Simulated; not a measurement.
# TiF6Cs2Tl, PBE +U: a self-consistent calculation at fixed positions

Program: an electronic-structure code (development build), plane waves with its own PAW datasets. The cell is a known structure type with other elements put in, at an estimated volume. It was generated, and needn't be a real material.

## Input

Lengths are in Å, energies in eV and positions fractional. Keys for the starting density, mixing and convergence are left out.

```yaml
crystal:
  lattice:
    - [0.0, 4.6007129, 4.6007129]
    - [4.6007129, 0.0, 4.6007129]
    - [4.6007129, 4.6007129, 0.0]
  atoms:
    - { symbol: Ti, position: [0.0, 0.0, 0.0] }
    - { symbol: F, position: [0.79, 0.21, 0.21] }
    - { symbol: F, position: [0.21, 0.79, 0.21] }
    - { symbol: F, position: [0.21, 0.79, 0.79] }
    - { symbol: F, position: [0.79, 0.21, 0.79] }
    - { symbol: F, position: [0.21, 0.21, 0.79] }
    - { symbol: F, position: [0.79, 0.79, 0.21] }
    - { symbol: Cs, position: [0.25, 0.25, 0.25] }
    - { symbol: Cs, position: [0.75, 0.75, 0.75] }
    - { symbol: Tl, position: [0.5, 0.5, 0.5] }
kpoints:
  mp_grid: { grid: [4, 4, 4], shift: [0.0, 0.0, 0.0] }
magnetization:
  spin_polarized: true
scf:
  occupations: { method: gaussian, width: 0.1395 }
hamiltonian:
  pseudopotentials: { kind: paw }
  xc: pbe
  hubbard:
    projectors: all-electron-ortho-atomic
    sites:
      - { species: Ti, l: d, u_eff: 5.29 }
      - { species: F, l: p, u_eff: 0.0 }
    v: [{ species: [Ti, F], l: [d, p], v: 0.5, r_cut: 2.319 }]
basis:
  ecutwfc: 420
```

## Result

- Free energy: -30144.5924 eV per cell, -3014.4592 eV per atom (its zero depends on the PAW datasets)
- Energy extrapolated to zero smearing: -30144.5924 eV per cell
- Valence electrons: 85
- k-points at the start of the run: 36 (the crystal's symmetry wasn't imposed)
- Spin: collinear
- Total spin moment of the cell: about 1.0 μB

Electrons near each atom are the smooth valence density's integral over a sphere (radii in Å: Ti 1.40, F 0.96, Cs 1.40, Tl 1.40). The spheres may overlap, only waves up to 11 Å⁻¹ are summed, and the values aren't ionic charges. The spin moments are the program's own, from other spheres that don't overlap.

| Atom | Electrons | Spin moment, μB |
|---|---|---|
| Ti 1 | 11.92 | 0.70 |
| F 2 | 6.74 | 0.01 |
| F 3 | 6.74 | 0.00 |
| F 4 | 6.74 | 0.01 |
| F 5 | 6.74 | 0.00 |
| F 6 | 6.74 | 0.00 |
| F 7 | 6.74 | 0.00 |
| Cs 8 | 6.69 | 0.00 |
| Cs 9 | 6.69 | 0.00 |
| Tl 10 | 11.17 | 0.00 |

Long-wave Fourier components of the smooth valence density, as its integral over the cell times exp(-iG·r), in electrons:

| h k l | d, Å | Re | Im |
|---|---|---|---|
| 0 0 1 | 5.312 | 9.27 | 0.00 |
| 0 1 0 | 5.312 | 9.27 | 0.00 |
| 1 0 0 | 5.312 | 9.29 | 0.00 |
| 1 1 1 | 5.312 | 9.29 | 0.00 |
| 0 1 1 | 4.601 | 22.4 | 0.00 |
| 1 0 1 | 4.601 | 22.4 | 0.00 |
| 1 1 0 | 4.601 | 22.4 | 0.00 |
| 1 2 1 | 3.253 | 13.4 | 0.00 |
| 2 1 1 | 3.253 | 13.5 | 0.00 |
| 0 1 -1 | 3.253 | 13.3 | 0.00 |
| 1 0 -1 | 3.253 | 13.4 | 0.00 |
| 1 1 2 | 3.253 | 13.4 | 0.00 |
| 1 -1 0 | 3.253 | 13.4 | 0.00 |
| 0 1 2 | 2.774 | -1.67 | 0.00 |

This state isn't known to be the ground state.
